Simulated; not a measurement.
# Sr8O7, r2SCAN: a self-consistent calculation at fixed positions

Program: an electronic-structure code (development build), plane waves with its own PAW datasets. The cell is a crystal's, with a point defect. It was generated, and needn't be a real material.

## Input

Lengths are in Å, energies in eV and positions fractional. Keys for the starting density, mixing and convergence are left out.

```yaml
crystal:
  lattice:
    - [0.0, 5.11153813, 5.11153813]
    - [5.11153813, 0.0, 5.11153813]
    - [5.11153813, 5.11153813, 0.0]
  atoms:
    - { symbol: Sr, position: [0.0, 0.0, 0.0] }
    - { symbol: Sr, position: [0.005805724, 0.005805724, 0.494194276], spin: 0.1667 }
    - { symbol: Sr, position: [0.005805724, 0.494194276, 0.005805724], spin: 0.1667 }
    - { symbol: Sr, position: [0.005805724, 0.494194276, 0.494194276], spin: 0.1667 }
    - { symbol: Sr, position: [0.494194276, 0.005805724, 0.005805724], spin: 0.1667 }
    - { symbol: Sr, position: [0.494194276, 0.005805724, 0.494194276], spin: 0.1667 }
    - { symbol: Sr, position: [0.494194276, 0.494194276, 0.005805724], spin: 0.1667 }
    - { symbol: Sr, position: [0.5, 0.5, 0.5] }
    - { symbol: O, position: [0.25, 0.25, 0.25] }
    - { symbol: O, position: [0.25, 0.25, 0.75] }
    - { symbol: O, position: [0.25, 0.75, 0.25] }
    - { symbol: O, position: [0.25, 0.75, 0.75] }
    - { symbol: O, position: [0.75, 0.25, 0.25] }
    - { symbol: O, position: [0.75, 0.25, 0.75] }
    - { symbol: O, position: [0.75, 0.75, 0.25] }
kpoints:
  mp_grid: { grid: [3, 3, 3], shift: [0.0, 0.0, 0.0] }
magnetization:
  spin_polarized: true
scf:
  occupations: { method: fermi_dirac }
hamiltonian:
  pseudopotentials: { kind: paw }
  xc: r2scan
basis:
  ecutwfc: 500
total_charge: 1
```

## Result

- Free energy: -32454.2977 eV per cell, -2163.6198 eV per atom (its zero depends on the PAW datasets)
- Energy extrapolated to zero smearing: -32454.2970 eV per cell
- Valence electrons: 121
- k-points at the start of the run: 4
- Spin: collinear
- Total spin moment of the cell: about 1.0 μB

Electrons near each atom are the smooth valence density's integral over a sphere (radii in Å: Sr 1.40, O 0.95). The spheres may overlap, only waves up to 11 Å⁻¹ are summed, and the values aren't ionic charges. The spin moments are the program's own, from other spheres that don't overlap.

| Atom | Electrons | Spin moment, μB |
|---|---|---|
| Sr 1 | 8.14 | 0.00 |
| Sr 2 | 8.12 | 0.02 |
| Sr 3 | 8.12 | 0.02 |
| Sr 4 | 8.12 | 0.02 |
| Sr 5 | 8.12 | 0.02 |
| Sr 6 | 8.12 | 0.02 |
| Sr 7 | 8.12 | 0.02 |
| Sr 8 | 8.14 | 0.00 |
| O 9 | 5.69 | 0.03 |
| O 10 | 5.66 | 0.01 |
| O 11 | 5.66 | 0.01 |
| O 12 | 5.66 | 0.01 |
| O 13 | 5.66 | 0.01 |
| O 14 | 5.66 | 0.01 |
| O 15 | 5.66 | 0.01 |

Long-wave Fourier components of the smooth valence density, as its integral over the cell times exp(-iG·r), in electrons:

| h k l | d, Å | Re | Im |
|---|---|---|---|
| 0 1 0 | 5.902 | 0.00 | -7.47 |
| 1 0 0 | 5.902 | 0.00 | -7.47 |
| 0 0 1 | 5.902 | 0.00 | -7.47 |
| 1 1 1 | 5.902 | 0.00 | 7.47 |
| 0 1 1 | 5.112 | 5.76 | 0.00 |
| 1 0 1 | 5.112 | 5.76 | 0.00 |
| 1 1 0 | 5.112 | 5.76 | 0.00 |
| 1 -1 0 | 3.614 | -5.01 | 0.00 |
| 1 2 1 | 3.614 | -5.01 | 0.00 |
| 2 1 1 | 3.614 | -5.01 | 0.00 |
| 0 1 -1 | 3.614 | -5.01 | 0.00 |
| 1 0 -1 | 3.614 | -5.01 | 0.00 |
| 1 1 2 | 3.614 | -5.01 | 0.00 |
| 0 2 1 | 3.082 | 0.00 | 4.29 |

This state isn't known to be the ground state.
